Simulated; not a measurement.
# Al4Br4O8, r2SCAN: a self-consistent calculation at fixed positions

Program: an electronic-structure code (development build), plane waves with its own PAW datasets. The cell is a known structure type with other elements put in, at an estimated volume, with no exact symmetry. It was generated, and needn't be a real material.

## Input

Lengths are in Å, energies in eV and positions fractional. Keys for the starting density, mixing and convergence are left out.

```yaml
crystal:
  lattice:
    - [5.99483066, 0.11618685, -0.0017446]
    - [0.11618685, 6.07980959, 0.13759279]
    - [-0.00212437, 0.16753381, 7.2154211]
  atoms:
    - { symbol: Al, position: [0.182902, 0.19645, 0.018951] }
    - { symbol: Al, position: [0.319439, 0.68135, 0.264111] }
    - { symbol: Al, position: [0.843266, 0.833465, 0.504636] }
    - { symbol: Al, position: [0.647872, 0.304502, 0.751163] }
    - { symbol: Br, position: [0.811112, 0.786962, 0.004163] }
    - { symbol: Br, position: [0.675416, 0.338773, 0.248447] }
    - { symbol: Br, position: [0.16755, 0.19327, 0.46693] }
    - { symbol: Br, position: [0.307247, 0.699941, 0.757645] }
    - { symbol: O, position: [0.226701, 0.854821, 0.031585] }
    - { symbol: O, position: [0.654564, 0.715018, 0.286318] }
    - { symbol: O, position: [0.805545, 0.150736, 0.537588] }
    - { symbol: O, position: [0.336669, 0.273545, 0.743547] }
    - { symbol: O, position: [0.727526, 0.627688, 0.739815] }
    - { symbol: O, position: [0.170211, 0.771455, 0.459362] }
    - { symbol: O, position: [0.322597, 0.316472, 0.223817] }
    - { symbol: O, position: [0.848515, 0.229387, 0.979864] }
kpoints:
  mp_grid: { grid: [3, 3, 3], shift: [0.0, 0.0, 0.5] }
magnetization:
  spin_polarized: false
scf:
  occupations: { method: fermi_dirac }
  lower_state_search: "off"
hamiltonian:
  pseudopotentials: { kind: paw }
  xc: r2scan
basis:
  ecutwfc: 500
```

## Result

- Free energy: -17871.7530 eV per cell, -1116.9846 eV per atom (its zero depends on the PAW datasets)
- Energy extrapolated to zero smearing: -17871.5661 eV per cell
- Valence electrons: 88
- k-points at the start of the run: 14
- Spin: not polarised

Electrons near each atom are the smooth valence density's integral over a sphere (radii in Å: Al 1.40, Br 1.40, O 0.95). The spheres may overlap, only waves up to 11 Å⁻¹ are summed, and the values aren't ionic charges.

| Atom | Electrons |
|---|---|
| Al 1 | 2.16 |
| Al 2 | 2.55 |
| Al 3 | 2.05 |
| Al 4 | 2.31 |
| Br 5 | 5.87 |
| Br 6 | 6.00 |
| Br 7 | 6.00 |
| Br 8 | 5.88 |
| O 9 | 5.57 |
| O 10 | 5.57 |
| O 11 | 5.61 |
| O 12 | 5.59 |
| O 13 | 5.54 |
| O 14 | 5.70 |
| O 15 | 5.63 |
| O 16 | 5.57 |

Long-wave Fourier components of the smooth valence density, as its integral over the cell times exp(-iG·r), in electrons:

| h k l | d, Å | Re | Im |
|---|---|---|---|
| 0 0 1 | 7.210 | -0.44 | -1.70 |
| 0 1 0 | 6.072 | -1.30 | -0.67 |
| 1 0 0 | 5.992 | -0.34 | -0.45 |
| 0 1 1 | 4.753 | -2.03 | 2.18 |
| 1 0 -1 | 4.612 | -1.35 | 1.76 |
| 1 0 1 | 4.604 | -0.08 | 4.52 |
| 0 1 -1 | 4.543 | 1.03 | 3.27 |
| 1 1 0 | 4.349 | 8.16 | -3.40 |
| 1 -1 0 | 4.185 | 7.78 | -3.38 |
| 1 1 1 | 3.777 | -0.97 | -2.65 |
| 1 1 -1 | 3.673 | -0.43 | -2.11 |
| 1 -1 -1 | 3.672 | -0.29 | -0.53 |
| 0 0 2 | 3.605 | -1.17 | 0.71 |
| 1 -1 1 | 3.569 | -1.65 | -4.32 |

This state isn't known to be the ground state.
